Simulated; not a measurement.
# La6Se8, r2SCAN: a self-consistent calculation at fixed positions

Program: an electronic-structure code (development build), plane waves with its own PAW datasets. The cell is a known structure type with other elements put in, at an estimated volume. It was generated, and needn't be a real material.

## Input

Lengths are in Å, energies in eV and positions fractional. Keys for the starting density, mixing and convergence are left out.

```yaml
crystal:
  lattice:
    - [-4.490793, 4.490793, 4.490793]
    - [4.490793, -4.490793, 4.490793]
    - [4.490793, 4.490793, -4.490793]
  atoms:
    - { symbol: La, position: [0.25, 0.625, 0.375] }
    - { symbol: La, position: [0.375, 0.25, 0.625] }
    - { symbol: La, position: [0.75, 0.875, 0.125] }
    - { symbol: La, position: [0.125, 0.75, 0.875] }
    - { symbol: La, position: [0.625, 0.375, 0.25] }
    - { symbol: La, position: [0.875, 0.125, 0.75] }
    - { symbol: Se, position: [0.15, 0.15, 0.15] }
    - { symbol: Se, position: [0.85, 0.5, 0.0] }
    - { symbol: Se, position: [0.5, 0.0, 0.35] }
    - { symbol: Se, position: [0.0, 0.85, 0.5] }
    - { symbol: Se, position: [0.35, 0.5, 0.0] }
    - { symbol: Se, position: [0.65, 0.65, 0.65] }
    - { symbol: Se, position: [0.0, 0.35, 0.5] }
    - { symbol: Se, position: [0.5, 0.0, 0.85] }
kpoints:
  mp_grid: { grid: [3, 3, 3], shift: [0.0, 0.0, 0.0] }
magnetization:
  spin_polarized: false
scf:
  occupations: { method: fermi_dirac }
  lower_state_search: "off"
hamiltonian:
  pseudopotentials: { kind: paw }
  xc: r2scan
basis:
  ecutwfc: 500
```

## Result

- Free energy: -81445.3792 eV per cell, -5817.5271 eV per atom (its zero depends on the PAW datasets)
- Energy extrapolated to zero smearing: -81445.2263 eV per cell
- Valence electrons: 194
- k-points at the start of the run: 4
- Spin: not polarised

Electrons near each atom are the smooth valence density's integral over a sphere (radii in Å: La 1.40, Se 1.40). The spheres may overlap, only waves up to 11 Å⁻¹ are summed, and the values aren't ionic charges.

| Atom | Electrons |
|---|---|
| La 1 | 8.18 |
| La 2 | 8.18 |
| La 3 | 8.18 |
| La 4 | 8.18 |
| La 5 | 8.18 |
| La 6 | 8.18 |
| Se 7 | 15.19 |
| Se 8 | 15.19 |
| Se 9 | 15.19 |
| Se 10 | 15.19 |
| Se 11 | 15.19 |
| Se 12 | 15.19 |
| Se 13 | 15.19 |
| Se 14 | 15.19 |

Long-wave Fourier components of the smooth valence density, as its integral over the cell times exp(-iG·r), in electrons:

| h k l | d, Å | Re | Im |
|---|---|---|---|
| 0 1 1 | 3.667 | -21.5 | -8.36 |
| 0 1 -2 | 3.667 | -21.5 | -8.36 |
| 0 2 -1 | 3.667 | 21.5 | -8.36 |
| 1 0 1 | 3.667 | -21.5 | -8.36 |
| 1 0 -2 | 3.667 | 21.5 | 8.36 |
| 1 1 0 | 3.667 | -21.5 | -8.36 |
| 1 1 -2 | 3.667 | 21.5 | 8.36 |
| 1 -2 0 | 3.667 | -21.5 | -8.36 |
| 1 -2 1 | 3.667 | 21.5 | 8.36 |
| 2 0 -1 | 3.667 | -21.5 | 8.36 |
| 2 -1 0 | 3.667 | 21.5 | -8.36 |
| 2 -1 -1 | 3.667 | 21.5 | -8.36 |
| 0 0 2 | 3.175 | 22.8 | 0.00 |
| 0 2 0 | 3.175 | 22.8 | 0.00 |

This state isn't known to be the ground state.
